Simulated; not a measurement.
# BaYCo2O4B, PBE with spin-orbit coupling: a self-consistent calculation at fixed positions

Program: an electronic-structure code (development build), plane waves with its own PAW datasets. The cell is a crystal's, with a point defect. It was generated, and needn't be a real material.

## Input

Lengths are in Å, energies in eV and positions fractional. Keys for the starting density, mixing and convergence are left out.

```yaml
crystal:
  lattice:
    - [3.679978, 0.00479, -0.083713]
    - [0.00479, 3.766615, -0.019188]
    - [-0.161359, -0.036985, 7.697682]
  atoms:
    - { symbol: Ba, position: [0.009294, 0.02527, 0.990686] }
    - { symbol: "Y", position: [0.077685, 0.045747, 0.503144] }
    - { symbol: Co, position: [0.551232, 0.437673, 0.251424] }
    - { symbol: Co, position: [0.505831, 0.511681, 0.739579] }
    - { symbol: O, position: [0.487088, 0.497759, 0.012296] }
    - { symbol: O, position: [0.023481, 0.502553, 0.326547] }
    - { symbol: O, position: [0.505193, 0.007435, 0.278028] }
    - { symbol: B, position: [0.042028, 0.447479, 0.70937] }
    - { symbol: O, position: [0.473237, 0.049853, 0.69917] }
kpoints:
  mp_grid: { grid: [5, 5, 3], shift: [0.0, 0.5, 0.5] }
magnetization:
  noncollinear: true
  spin_orbit: true
scf:
  occupations: { method: fermi_dirac }
hamiltonian:
  pseudopotentials: { kind: paw_fr }
  xc: pbe
total_charge: -1
basis:
  ecutwfc: 420
```

## Result

- Free energy: -22468.4521 eV per cell, -2496.4947 eV per atom (its zero depends on the PAW datasets)
- Energy extrapolated to zero smearing: -22468.3676 eV per cell
- Valence electrons: 83
- k-points at the start of the run: 38
- Spin: spinor wavefunctions, with every site's spin moment under 0.01 μB

Electrons near each atom are the smooth valence density's integral over a sphere (radii in Å: Ba 1.40, Y 1.40, Co 1.39, O 0.95, B 1.15). The spheres may overlap, only waves up to 11 Å⁻¹ are summed, and the values aren't ionic charges.

| Atom | Electrons |
|---|---|
| Ba 1 | 7.61 |
| Y 2 | 9.39 |
| Co 3 | 18.31 |
| Co 4 | 17.97 |
| O 5 | 5.73 |
| O 6 | 5.75 |
| O 7 | 5.83 |
| B 8 | 3.36 |
| O 9 | 5.81 |

Long-wave Fourier components of the smooth valence density, as its integral over the cell times exp(-iG·r), in electrons:

| h k l | d, Å | Re | Im |
|---|---|---|---|
| 0 0 1 | 7.692 | -2.90 | -2.46 |
| 0 0 2 | 3.846 | -24.3 | -0.14 |
| 0 1 0 | 3.767 | -17.6 | -9.30 |
| 1 0 0 | 3.677 | -24.3 | -0.84 |
| 0 1 -1 | 3.396 | -0.79 | -0.37 |
| 1 0 -1 | 3.376 | -9.67 | 5.12 |
| 0 1 1 | 3.370 | -9.16 | 3.46 |
| 1 0 1 | 3.263 | -0.76 | 0.44 |
| 1 0 -2 | 2.718 | 29.9 | -11.9 |
| 0 1 -2 | 2.704 | 22.8 | 4.95 |
| 0 1 2 | 2.678 | 21.1 | 1.78 |
| 1 1 0 | 2.634 | 20.0 | -2.30 |
| 1 -1 0 | 2.628 | 18.8 | -8.37 |
| 1 0 2 | 2.602 | 28.4 | 0.24 |

A later search on this cell and these settings reached a state 3.5 meV per atom lower, so the state above isn't the ground state.
